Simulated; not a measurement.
# LaS2Rb, PBE: a self-consistent calculation at fixed positions

Program: an electronic-structure code (development build), plane waves with its own PAW datasets. The cell is a known structure type with other elements put in, at an estimated volume. It was generated, and needn't be a real material.

## Input

Lengths are in Å, energies in eV and positions fractional. Keys for the starting density, mixing and convergence are left out.

```yaml
crystal:
  lattice:
    - [2.133133, 3.694693, 0.0]
    - [-2.133133, 3.694693, 0.0]
    - [0.0, -2.463129, 7.647953]
  atoms:
    - { symbol: La, position: [0.5, 0.5, 0.5] }
    - { symbol: S, position: [0.2334, 0.2334, 0.7002] }
    - { symbol: S, position: [0.7666, 0.7666, 0.2998] }
    - { symbol: Rb, position: [0.0, 0.0, 0.0] }
kpoints:
  mp_grid: { grid: [5, 5, 3], shift: [0.5, 0.5, 0.5] }
magnetization:
  spin_polarized: false
scf:
  occupations: { method: gaussian, width: 0.0319 }
  lower_state_search: "off"
hamiltonian:
  pseudopotentials: { kind: paw }
  xc: pbe
basis:
  ecutwfc: 420
```

## Result

- Free energy: -11329.1790 eV per cell, -2832.2947 eV per atom (its zero depends on the PAW datasets)
- Energy extrapolated to zero smearing: -11329.1790 eV per cell
- Valence electrons: 32
- k-points at the start of the run: 24
- Spin: not polarised

Electrons near each atom are the smooth valence density's integral over a sphere (radii in Å: La 1.40, S 1.32, Rb 1.40). The spheres may overlap, only waves up to 11 Å⁻¹ are summed, and the values aren't ionic charges.

| Atom | Electrons |
|---|---|
| La 1 | 8.17 |
| S 2 | 5.36 |
| S 3 | 5.36 |
| Rb 4 | 7.47 |

Long-wave Fourier components of the smooth valence density, as its integral over the cell times exp(-iG·r), in electrons:

| h k l | d, Å | Re | Im |
|---|---|---|---|
| 0 0 1 | 7.648 | -4.73 | 0.00 |
| 0 0 2 | 3.824 | 4.86 | 0.00 |
| 0 1 0 | 3.648 | 0.67 | 0.00 |
| 1 0 0 | 3.648 | 0.67 | 0.00 |
| 1 1 -1 | 3.648 | 0.67 | 0.00 |
| 0 1 -1 | 3.517 | 3.35 | 0.00 |
| 1 0 -1 | 3.517 | 3.35 | 0.00 |
| 1 1 0 | 3.517 | 3.35 | 0.00 |
| 0 1 1 | 3.106 | 13.9 | 0.00 |
| 1 0 1 | 3.106 | 13.9 | 0.00 |
| 1 1 -2 | 3.106 | 13.9 | 0.00 |
| 0 1 -2 | 2.878 | 2.70 | 0.00 |
| 1 0 -2 | 2.878 | 2.70 | 0.00 |
| 1 1 1 | 2.878 | 2.70 | 0.00 |

This state isn't known to be the ground state.
